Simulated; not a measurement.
# B4Sr2, a composed functional: a self-consistent calculation at fixed positions

Program: an electronic-structure code (development build), plane waves with its own PAW datasets. The cell is a known structure type with other elements put in, at an estimated volume. It was generated, and needn't be a real material.

## Input

Lengths are in Å, energies in eV and positions fractional. Keys for the starting density, mixing and convergence are left out.

```yaml
crystal:
  lattice:
    - [0.0, 4.007684, 0.0]
    - [4.007684, 0.0, 0.0]
    - [2.003842, 2.003842, -6.244511]
  atoms:
    - { symbol: B, position: [0.414, 0.414, 0.172] }
    - { symbol: B, position: [0.164, 0.664, 0.672] }
    - { symbol: B, position: [0.336, 0.836, 0.328] }
    - { symbol: B, position: [0.586, 0.586, 0.828] }
    - { symbol: Sr, position: [0.0, 0.0, 0.0] }
    - { symbol: Sr, position: [0.75, 0.25, 0.5] }
kpoints:
  mp_grid: { grid: [3, 3, 2], shift: [0, 0, 0] }
magnetization:
  spin_polarized: false
scf:
  occupations: { method: fermi_dirac }
hamiltonian:
  pseudopotentials: { kind: paw }
  xc: { preset: r2scan0, exx: 0.255 }
basis:
  ecutwfc: 500
```

## Result

The hybrid ran on the mesh above. Its free energy and density were then corrected to a 5×5×3 mesh, by adding the change that an r2SCAN run showed between the two meshes.

- Free energy: -7731.3646 eV per cell, -1288.5608 eV per atom (its zero depends on the PAW datasets)
- Valence electrons: 32
- k-points at the start of the run: 8
- Spin: not polarised

Electrons near each atom are the smooth valence density's integral over a sphere (radii in Å: B 1.15, Sr 1.40). The spheres may overlap, only waves up to 11 Å⁻¹ are summed, and the values aren't ionic charges.

| Atom | Electrons |
|---|---|
| B 1 | 2.40 |
| B 2 | 2.40 |
| B 3 | 2.40 |
| B 4 | 2.40 |
| Sr 5 | 8.13 |
| Sr 6 | 8.13 |

Long-wave Fourier components of the smooth valence density, as its integral over the cell times exp(-iG·r), in electrons:

| h k l | d, Å | Re | Im |
|---|---|---|---|
| 0 1 0 | 3.816 | 2.75 | -2.75 |
| 0 1 1 | 3.816 | 2.74 | 2.74 |
| 1 0 0 | 3.816 | 2.75 | 2.75 |
| 1 0 1 | 3.816 | 2.74 | -2.74 |
| 0 0 2 | 3.122 | 6.47 | 0.00 |
| 0 1 2 | 2.887 | 4.57 | -4.57 |
| 0 1 -1 | 2.887 | 4.57 | 4.57 |
| 1 0 2 | 2.887 | 4.57 | 4.57 |
| 1 0 -1 | 2.887 | 4.57 | -4.57 |
| 1 1 0 | 2.581 | 9.52 | 0.00 |
| 1 1 2 | 2.581 | 9.50 | 0.00 |
| 1 -1 1 | 2.581 | 9.51 | 0.00 |
| 1 -1 -1 | 2.581 | 9.51 | 0.00 |
| 0 1 3 | 2.120 | 3.48 | 3.48 |

This state isn't known to be the ground state.
